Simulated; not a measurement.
# S4Ag4Cu4, r2SCAN +U: a self-consistent calculation at fixed positions

Program: an electronic-structure code (development build), plane waves with its own PAW datasets. The cell matches entry 8103391 of the Crystallography Open Database, at 1.002 times its volume per atom.

## Input

Lengths are in Å, energies in eV and positions fractional. Keys for the starting density, mixing and convergence are left out.

```yaml
crystal:
  lattice:
    - [4.06332738, 0.0, 0.0]
    - [2.03166369, -3.33272911, -7.99654822]
    - [2.03166369, 3.33272911, -7.99654822]
  atoms:
    - { symbol: S, position: [0.125, 0.075, 0.675] }
    - { symbol: S, position: [0.625, 0.575, 0.175] }
    - { symbol: S, position: [0.375, 0.425, 0.825] }
    - { symbol: S, position: [0.875, 0.925, 0.325] }
    - { symbol: Ag, position: [0.0, 0.0, 0.0] }
    - { symbol: Ag, position: [0.5, 0.5, 0.5] }
    - { symbol: Ag, position: [0.25, 0.75, 0.75] }
    - { symbol: Ag, position: [0.75, 0.25, 0.25] }
    - { symbol: Cu, position: [0.125, 0.415, 0.335] }
    - { symbol: Cu, position: [0.625, 0.915, 0.835] }
    - { symbol: Cu, position: [0.375, 0.085, 0.165] }
    - { symbol: Cu, position: [0.875, 0.585, 0.665] }
kpoints:
  mp_grid: { grid: [5, 3, 3], shift: [0.5, 0.0, 0.0] }
magnetization:
  spin_polarized: true
scf:
  occupations: { method: methfessel_paxton, width: 0.0117 }
hamiltonian:
  pseudopotentials: { kind: paw }
  xc: r2scan
  hubbard:
    projectors: all-electron-ortho-atomic
    sites: [{ species: Cu, l: d, u_eff: 6.05 }]
basis:
  ecutwfc: 500
```

## Result

- Free energy: -60564.2719 eV per cell, -5047.0227 eV per atom (its zero depends on the PAW datasets)
- Energy extrapolated to zero smearing: -60564.2719 eV per cell
- Valence electrons: 176
- k-points at the start of the run: 16
- Spin: collinear, with every site's spin moment under 0.01 μB

Electrons near each atom are the smooth valence density's integral over a sphere (radii in Å: S 1.32, Ag 1.40, Cu 1.40). The spheres may overlap, only waves up to 11 Å⁻¹ are summed, and the values aren't ionic charges.

| Atom | Electrons |
|---|---|
| S 1 | 5.56 |
| S 2 | 5.56 |
| S 3 | 5.56 |
| S 4 | 5.56 |
| Ag 5 | 18.08 |
| Ag 6 | 18.08 |
| Ag 7 | 18.08 |
| Ag 8 | 18.08 |
| Cu 9 | 18.76 |
| Cu 10 | 18.76 |
| Cu 11 | 18.76 |
| Cu 12 | 18.76 |

Long-wave Fourier components of the smooth valence density, as its integral over the cell times exp(-iG·r), in electrons:

| h k l | d, Å | Re | Im |
|---|---|---|---|
| 0 2 2 | 3.998 | -20.5 | 0.00 |
| 1 0 1 | 3.470 | -0.54 | 0.00 |
| 1 1 0 | 3.470 | -0.54 | 0.00 |
| 0 1 -1 | 3.333 | 97.7 | 0.00 |
| 1 0 -1 | 3.183 | 4.00 | 0.00 |
| 1 1 2 | 3.183 | 4.00 | 0.00 |
| 1 2 1 | 3.183 | -4.00 | 0.00 |
| 1 -1 0 | 3.183 | -4.00 | 0.00 |
| 0 0 2 | 3.076 | -34.9 | 0.00 |
| 0 2 0 | 3.076 | 34.9 | 0.00 |
| 1 2 3 | 2.620 | 96.0 | 0.00 |
| 1 3 2 | 2.620 | 96.0 | 0.00 |
| 1 -2 -1 | 2.620 | 96.0 | 0.00 |
| 1 -1 -2 | 2.620 | 96.0 | 0.00 |

This state isn't known to be the ground state.
